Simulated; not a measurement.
# Li2I4K2, a composed functional: a self-consistent calculation at fixed positions

Program: an electronic-structure code (development build), plane waves with its own PAW datasets. The cell is a known structure type with other elements put in, then strained and with its atoms displaced. It was generated, and needn't be a real material.

## Input

Lengths are in Å, energies in eV and positions fractional. Keys for the starting density, mixing and convergence are left out.

```yaml
crystal:
  lattice:
    - [-0.080989, 4.663324, 0.008686]
    - [8.146415, -2.471964, 0.00468]
    - [-0.009135, -0.015234, -7.97113]
  atoms:
    - { symbol: Li, position: [0.134625, 0.229215, 0.254424] }
    - { symbol: Li, position: [0.88818, 0.798868, 0.725946] }
    - { symbol: I, position: [0.989839, 0.998895, 0.006762] }
    - { symbol: I, position: [0.051567, 0.992519, 0.48792] }
    - { symbol: I, position: [0.328966, 0.618768, 0.750593] }
    - { symbol: I, position: [0.727896, 0.388849, 0.257287] }
    - { symbol: K, position: [0.58483, 0.304395, 0.728297] }
    - { symbol: K, position: [0.361876, 0.7428, 0.247562] }
kpoints:
  mp_grid: { grid: [4, 3, 3], shift: [0.5, 0.5, 0.5] }
magnetization:
  spin_polarized: false
scf:
  occupations: { method: fermi_dirac }
  lower_state_search: "off"
hamiltonian:
  pseudopotentials: { kind: paw }
  xc: { exchange: { rpw86: 0.75, rpbe: 0.25 }, correlation: vwn5 }
basis:
  ecutwfc: 420
```

## Result

- Free energy: -34039.0829 eV per cell, -4254.8854 eV per atom (its zero depends on the PAW datasets)
- Energy extrapolated to zero smearing: -34039.0829 eV per cell
- Valence electrons: 92
- k-points at the start of the run: 18
- Spin: not polarised

Electrons near each atom are the smooth valence density's integral over a sphere (radii in Å: Li 1.40, I 1.40, K 1.40). The spheres may overlap, only waves up to 11 Å⁻¹ are summed, and the values aren't ionic charges.

| Atom | Electrons |
|---|---|
| Li 1 | 2.72 |
| Li 2 | 2.78 |
| I 3 | 15.19 |
| I 4 | 15.22 |
| I 5 | 15.18 |
| I 6 | 15.18 |
| K 7 | 7.80 |
| K 8 | 7.80 |

Long-wave Fourier components of the smooth valence density, as its integral over the cell times exp(-iG·r), in electrons:

| h k l | d, Å | Re | Im |
|---|---|---|---|
| 0 1 0 | 8.102 | 6.05 | 1.79 |
| 0 0 1 | 7.971 | -2.03 | -1.95 |
| 0 1 -1 | 5.689 | 10.6 | 3.59 |
| 0 1 1 | 5.676 | -9.05 | -2.31 |
| 1 -1 0 | 4.521 | 13.0 | -4.39 |
| 1 0 0 | 4.439 | 10.8 | -3.79 |
| 0 2 0 | 4.051 | 13.6 | 5.25 |
| 0 0 2 | 3.986 | -16.2 | -0.32 |
| 1 -1 -1 | 3.938 | 11.4 | 1.21 |
| 1 -1 1 | 3.928 | -9.52 | 12.2 |
| 1 0 -1 | 3.885 | -11.1 | 10.1 |
| 1 0 1 | 3.871 | 13.2 | -3.21 |
| 0 2 -1 | 3.615 | -16.7 | -1.39 |
| 0 2 1 | 3.608 | 18.3 | -2.99 |

This state isn't known to be the ground state.
